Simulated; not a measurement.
# B2Ru3Er, PBE: a self-consistent calculation at fixed positions

Program: an electronic-structure code (development build), plane waves with its own PAW datasets. The cell is strained, with displaced atoms. It was generated, and needn't be a real material.

## Input

Lengths are in Å, energies in eV and positions fractional. Keys for the starting density, mixing and convergence are left out.

```yaml
crystal:
  lattice:
    - [2.708602, 4.709182, -0.003345]
    - [-2.712524, 4.711446, 0.00071]
    - [-0.002238, -0.00084, 2.989987]
  atoms:
    - { symbol: B, position: [0.344751, 0.326098, 0.021196] }
    - { symbol: B, position: [0.673455, 0.677431, 0.997034] }
    - { symbol: Ru, position: [0.491191, 0.499797, 0.471909] }
    - { symbol: Ru, position: [0.49166, 0.007102, 0.492161] }
    - { symbol: Ru, position: [0.005334, 0.504722, 0.510157] }
    - { symbol: Er, position: [0.007277, 0.988295, 0.015646] }
kpoints:
  mp_grid: { grid: [4, 4, 6], shift: [0.5, 0.0, 0.0] }
magnetization:
  spin_polarized: false
scf:
  occupations: { method: fermi_dirac }
  lower_state_search: "off"
hamiltonian:
  pseudopotentials: { kind: paw }
  xc: pbe
basis:
  ecutwfc: 420
```

## Result

- Free energy: -30036.1030 eV per cell, -5006.0172 eV per atom (its zero depends on the PAW datasets)
- Energy extrapolated to zero smearing: -30035.8035 eV per cell
- Valence electrons: 76
- k-points at the start of the run: 48
- Spin: not polarised

Electrons near each atom are the smooth valence density's integral over a sphere (radii in Å: B 1.15, Ru 1.40, Er 1.40). The spheres may overlap, only waves up to 11 Å⁻¹ are summed, and the values aren't ionic charges.

| Atom | Electrons |
|---|---|
| B 1 | 3.40 |
| B 2 | 3.19 |
| Ru 3 | 15.58 |
| Ru 4 | 15.67 |
| Ru 5 | 15.59 |
| Er 6 | 20.14 |

Long-wave Fourier components of the smooth valence density, as its integral over the cell times exp(-iG·r), in electrons:

| h k l | d, Å | Re | Im |
|---|---|---|---|
| 1 1 0 | 4.710 | 2.92 | 2.13 |
| 0 1 0 | 4.700 | 3.23 | 1.14 |
| 1 0 0 | 4.697 | 3.03 | -2.53 |
| 0 0 1 | 2.990 | -11.5 | -3.18 |
| 1 2 0 | 2.718 | 6.88 | 0.18 |
| 2 1 0 | 2.716 | 7.04 | -0.18 |
| 1 -1 0 | 2.711 | 6.90 | -2.08 |
| 1 1 -1 | 2.525 | 19.6 | 2.26 |
| 1 0 -1 | 2.524 | 19.9 | -0.55 |
| 0 1 1 | 2.524 | 19.6 | 0.39 |
| 1 1 1 | 2.524 | 20.0 | -3.21 |
| 0 1 -1 | 2.522 | 19.8 | 1.76 |
| 1 0 1 | 2.521 | 19.3 | 1.77 |
| 2 2 0 | 2.355 | 33.2 | 0.81 |

This state isn't known to be the ground state.
